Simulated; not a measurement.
# As2EuMn2CuHf2Sb3, r2SCAN: a self-consistent calculation at fixed positions

Program: an electronic-structure code (development build), plane waves with its own PAW datasets. The cell is a stack of two films. It was generated, and needn't be a real material.

## Input

Lengths are in Å, energies in eV and positions fractional. Keys for the starting density, mixing and convergence are left out.

```yaml
crystal:
  lattice:
    - [4.105653, -0.037507, 0.025596]
    - [-0.072651, 8.046057, 0.040085]
    - [0.052875, 0.042749, 8.76983]
  atoms:
    - { symbol: As, position: [0.396674, 0.593817, 0.067383] }
    - { symbol: As, position: [0.885063, 0.092504, 0.212785] }
    - { symbol: Eu, position: [0.395339, 0.329289, 0.33376] }
    - { symbol: Mn, position: [0.413238, 0.966151, 0.061808] }
    - { symbol: Mn, position: [0.879029, 0.739292, 0.198299] }
    - { symbol: Cu, position: [0.384248, 0.327139, 0.856278] }
    - { symbol: Hf, position: [0.889643, 0.066839, 0.843152] }
    - { symbol: Hf, position: [0.434113, 0.592697, 0.590696] }
    - { symbol: Sb, position: [0.857667, 0.334031, 0.595026] }
    - { symbol: Sb, position: [0.901978, 0.690085, 0.843664] }
    - { symbol: Sb, position: [0.393572, 0.941127, 0.598178] }
kpoints:
  mp_grid: { grid: [5, 3, 2], shift: [0.0, 0.0, 0.5] }
magnetization:
  spin_polarized: false
scf:
  occupations: { method: fermi_dirac }
  lower_state_search: standard
hamiltonian:
  pseudopotentials: { kind: paw }
  xc: r2scan
basis:
  ecutwfc: 500
```

## Result

- Free energy: -83898.9347 eV per cell, -7627.1759 eV per atom (its zero depends on the PAW datasets)
- Energy extrapolated to zero smearing: -83898.6544 eV per cell
- Valence electrons: 193
- k-points at the start of the run: 15
- Spin: not polarised

Electrons near each atom are the smooth valence density's integral over a sphere (radii in Å: As 1.40, Eu 1.40, Mn 1.40, Cu 1.40, Hf 1.40, Sb 1.40). The spheres may overlap, only waves up to 11 Å⁻¹ are summed, and the values aren't ionic charges.

| Atom | Electrons |
|---|---|
| As 1 | 13.95 |
| As 2 | 13.99 |
| Eu 3 | 14.74 |
| Mn 4 | 14.11 |
| Mn 5 | 13.98 |
| Cu 6 | 18.19 |
| Hf 7 | 23.70 |
| Hf 8 | 23.86 |
| Sb 9 | 13.29 |
| Sb 10 | 13.03 |
| Sb 11 | 13.08 |

Long-wave Fourier components of the smooth valence density, as its integral over the cell times exp(-iG·r), in electrons:

| h k l | d, Å | Re | Im |
|---|---|---|---|
| 0 0 1 | 8.769 | 15.2 | 23.5 |
| 0 1 0 | 8.045 | -0.05 | -3.15 |
| 0 1 1 | 5.958 | 29.3 | 0.28 |
| 0 1 -1 | 5.899 | 17.6 | 9.22 |
| 0 0 2 | 4.385 | -9.64 | -14.6 |
| 1 0 0 | 4.105 | -19.7 | -2.48 |
| 0 2 0 | 4.022 | 8.97 | -19.2 |
| 0 1 2 | 3.866 | 23.9 | 19.5 |
| 0 1 -2 | 3.834 | -49.6 | 5.26 |
| 1 0 1 | 3.736 | 13.9 | 3.24 |
| 1 0 -1 | 3.700 | 13.5 | 6.35 |
| 1 -1 0 | 3.684 | 29.7 | 21.1 |
| 0 2 1 | 3.670 | 5.39 | -5.65 |
| 0 2 -1 | 3.642 | 0.95 | -23.9 |

This state isn't known to be the ground state.
